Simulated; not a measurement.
# Ga6Nb2, r2SCAN: a self-consistent calculation at fixed positions

Program: an electronic-structure code (development build), plane waves with its own PAW datasets. The cell is a slab in vacuum. It was generated, and needn't be a real material.

## Input

Lengths are in Å, energies in eV and positions fractional. Keys for the starting density, mixing and convergence are left out.

```yaml
crystal:
  lattice:
    - [5.078061, 0.0, 0.0]
    - [-1.314279, 3.532876, 0.0]
    - [0.0, 0.0, 17.341952]
  atoms:
    - { symbol: Ga, position: [0.047559, 0.523748, 0.025328] }
    - { symbol: Ga, position: [0.337422, 0.672717, 0.217048] }
    - { symbol: Ga, position: [0.781491, 0.357979, 0.175548] }
    - { symbol: Ga, position: [0.096555, 0.511786, 0.357168] }
    - { symbol: Ga, position: [0.626759, 0.804686, 0.066853] }
    - { symbol: Ga, position: [0.932466, 0.938303, 0.266203] }
    - { symbol: Nb, position: [0.176775, 0.10052, 0.123548] }
    - { symbol: Nb, position: [0.506591, 0.231633, 0.317475] }
kpoints:
  mp_grid: { grid: [4, 5, 1], shift: [0.5, 0.5, 0.0] }
magnetization:
  spin_polarized: false
scf:
  occupations: { method: methfessel_paxton, width: 0.0286 }
  lower_state_search: "off"
hamiltonian:
  pseudopotentials: { kind: paw }
  xc: r2scan
basis:
  ecutwfc: 500
```

## Result

- Free energy: -31866.9881 eV per cell, -3983.3735 eV per atom (its zero depends on the PAW datasets)
- Energy extrapolated to zero smearing: -31866.9879 eV per cell
- Valence electrons: 104
- k-points at the start of the run: 10
- Spin: not polarised

Electrons near each atom are the smooth valence density's integral over a sphere (radii in Å: Ga 1.40, Nb 1.40). The spheres may overlap, only waves up to 11 Å⁻¹ are summed, and the values aren't ionic charges.

| Atom | Electrons |
|---|---|
| Ga 1 | 11.96 |
| Ga 2 | 12.42 |
| Ga 3 | 12.33 |
| Ga 4 | 12.11 |
| Ga 5 | 11.93 |
| Ga 6 | 12.38 |
| Nb 7 | 11.51 |
| Nb 8 | 11.20 |

Long-wave Fourier components of the smooth valence density, as its integral over the cell times exp(-iG·r), in electrons:

| h k l | d, Å | Re | Im |
|---|---|---|---|
| 0 0 1 | 17.342 | 27.3 | -74.5 |
| 0 0 2 | 8.671 | -21.1 | -16.4 |
| 0 0 3 | 5.781 | 12.4 | -3.54 |
| 1 0 0 | 4.759 | 13.0 | -4.11 |
| 1 0 1 | 4.590 | 0.49 | -2.12 |
| 1 0 -1 | 4.590 | 6.42 | 10.1 |
| 0 0 4 | 4.335 | 1.27 | -17.4 |
| 1 0 2 | 4.172 | 9.12 | 3.36 |
| 1 0 -2 | 4.172 | -2.78 | -1.67 |
| 1 0 3 | 3.674 | 6.14 | -5.43 |
| 1 0 -3 | 3.674 | 8.39 | -1.94 |
| 0 1 0 | 3.533 | -10.5 | 3.63 |
| 1 -1 0 | 3.475 | -11.8 | 8.15 |
| 0 0 5 | 3.468 | 2.04 | -3.24 |

This state isn't known to be the ground state.
